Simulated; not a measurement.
# In8Pt2Yb2, r2SCAN: a self-consistent calculation at fixed positions

Program: an electronic-structure code (development build), plane waves with its own PAW datasets. The cell is a slab in vacuum. It was generated, and needn't be a real material.

## Input

Lengths are in Å, energies in eV and positions fractional. Keys for the starting density, mixing and convergence are left out.

```yaml
crystal:
  lattice:
    - [7.642335, 0.0, 0.0]
    - [-0.205027, -8.396722, 0.0]
    - [0.0, 0.0, 13.282654]
  atoms:
    - { symbol: In, position: [0.990046, 0.113238, 0.299449] }
    - { symbol: In, position: [0.487697, 0.113199, 0.296483] }
    - { symbol: Pt, position: [0.744625, 0.473294, 0.058508] }
    - { symbol: Pt, position: [0.241129, 0.630478, 0.212831] }
    - { symbol: In, position: [0.938125, 0.45901, 0.238813] }
    - { symbol: In, position: [0.449737, 0.650204, 0.031559] }
    - { symbol: In, position: [0.04352, 0.630427, 0.0258] }
    - { symbol: In, position: [0.537222, 0.456178, 0.23674] }
    - { symbol: Yb, position: [0.744072, 0.801527, 0.175453] }
    - { symbol: Yb, position: [0.248447, 0.289271, 0.10059] }
    - { symbol: In, position: [0.736846, 0.167284, 0.111814] }
    - { symbol: In, position: [0.23911, 0.930493, 0.150305] }
kpoints:
  mp_grid: { grid: [3, 2, 1], shift: [0.5, 0.5, 0.0] }
magnetization:
  spin_polarized: false
scf:
  occupations: { method: fermi_dirac }
  lower_state_search: standard
hamiltonian:
  pseudopotentials: { kind: paw }
  xc: r2scan
basis:
  ecutwfc: 500
```

## Result

- Free energy: -97578.7390 eV per cell, -8131.5616 eV per atom (its zero depends on the PAW datasets)
- Energy extrapolated to zero smearing: -97578.5541 eV per cell
- Valence electrons: 188
- k-points at the start of the run: 3
- Spin: not polarised

Electrons near each atom are the smooth valence density's integral over a sphere (radii in Å: In 1.40, Pt 1.40, Yb 1.40). The spheres may overlap, only waves up to 11 Å⁻¹ are summed, and the values aren't ionic charges.

| Atom | Electrons |
|---|---|
| In 1 | 11.32 |
| In 2 | 11.34 |
| Pt 3 | 17.00 |
| Pt 4 | 16.96 |
| In 5 | 11.46 |
| In 6 | 11.42 |
| In 7 | 11.43 |
| In 8 | 11.48 |
| Yb 9 | 21.93 |
| Yb 10 | 21.95 |
| In 11 | 11.43 |
| In 12 | 11.45 |

Long-wave Fourier components of the smooth valence density, as its integral over the cell times exp(-iG·r), in electrons:

| h k l | d, Å | Re | Im |
|---|---|---|---|
| 0 0 1 | 13.283 | 85.9 | -130 |
| 0 1 0 | 8.397 | -29.9 | 0.34 |
| 1 0 0 | 7.640 | -0.83 | 0.25 |
| 0 1 1 | 7.098 | -32.9 | 18.8 |
| 0 1 -1 | 7.098 | -26.5 | -0.34 |
| 0 0 2 | 6.641 | -30.5 | -77.0 |
| 1 0 1 | 6.623 | -0.73 | 0.68 |
| 1 0 -1 | 6.623 | -1.17 | -0.99 |
| 1 -1 0 | 5.721 | 4.83 | -0.41 |
| 1 1 0 | 5.583 | -6.40 | 0.54 |
| 1 -1 1 | 5.254 | 7.59 | -8.44 |
| 1 -1 -1 | 5.254 | 1.71 | 2.73 |
| 0 1 2 | 5.209 | -7.16 | 16.7 |
| 0 1 -2 | 5.209 | -22.7 | -16.7 |

This state isn't known to be the ground state.
